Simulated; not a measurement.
# Rh2O4, r2SCAN +U: a self-consistent calculation at fixed positions

Program: an electronic-structure code (development build), plane waves with its own PAW datasets. The cell is a known structure type with other elements put in, at an estimated volume. It was generated, and needn't be a real material.

## Input

Lengths are in Å, energies in eV and positions fractional. Keys for the starting density, mixing and convergence are left out.

```yaml
crystal:
  lattice:
    - [4.53297118, 0.0, 0.0]
    - [0.0, 4.53297118, 0.0]
    - [0.0, 0.0, 2.97975621]
  atoms:
    - { symbol: Rh, position: [0.0, 0.0, 0.0], spin: 4.0 }
    - { symbol: Rh, position: [0.5, 0.5, 0.5], spin: -4.0 }
    - { symbol: O, position: [0.304, 0.304, 0.0], spin: 0.6 }
    - { symbol: O, position: [0.696, 0.696, 0.0], spin: 0.6 }
    - { symbol: O, position: [0.804, 0.196, 0.5], spin: 0.6 }
    - { symbol: O, position: [0.196, 0.804, 0.5], spin: 0.6 }
kpoints:
  mp_grid: { grid: [4, 4, 6], shift: [0.5, 0.5, 0.0] }
magnetization:
  spin_polarized: true
scf:
  occupations: { method: fermi_dirac, width: 0.0164 }
hamiltonian:
  pseudopotentials: { kind: paw }
  xc: r2scan
  hubbard:
    projectors: all-electron-ortho-atomic
    sites: [{ species: Rh, l: d, u_eff: 1.16 }]
basis:
  ecutwfc: 500
```

## Result

- Free energy: -15098.3904 eV per cell, -2516.3984 eV per atom (its zero depends on the PAW datasets)
- Valence electrons: 58
- Spin: collinear
- Total spin moment of the cell: about -1.9 μB

Electrons near each atom are the smooth valence density's integral over a sphere (radii in Å: Rh 1.40, O 0.95). The spheres may overlap, only waves up to 11 Å⁻¹ are summed, and the values aren't ionic charges. The spin moments are the program's own, from other spheres that don't overlap.

| Atom | Electrons | Spin moment, μB |
|---|---|---|
| Rh 1 | 17.11 | -0.41 |
| Rh 2 | 17.11 | -0.41 |
| O 3 | 5.76 | -0.21 |
| O 4 | 5.76 | -0.21 |
| O 5 | 5.76 | -0.21 |
| O 6 | 5.76 | -0.21 |

Long-wave Fourier components of the smooth valence density, as its integral over the cell times exp(-iG·r), in electrons:

| h k l | d, Å | Re | Im |
|---|---|---|---|
| 1 1 0 | 3.205 | 24.0 | 0.00 |
| 1 -1 0 | 3.205 | 24.0 | 0.00 |
| 0 1 1 | 2.490 | 12.5 | 0.00 |
| 0 1 -1 | 2.490 | 12.5 | 0.00 |
| 1 0 1 | 2.490 | 12.5 | 0.00 |
| 1 0 -1 | 2.490 | 12.5 | 0.00 |
| 0 2 0 | 2.267 | 5.06 | 0.00 |
| 2 0 0 | 2.267 | 5.06 | 0.00 |
| 1 1 1 | 2.182 | -11.9 | 0.00 |
| 1 1 -1 | 2.182 | -11.9 | 0.00 |
| 1 -1 1 | 2.182 | 11.9 | 0.00 |
| 1 -1 -1 | 2.182 | 11.9 | 0.00 |
| 1 2 0 | 2.027 | 7.29 | 0.00 |
| 1 -2 0 | 2.027 | -7.29 | 0.00 |

This state isn't known to be the ground state.
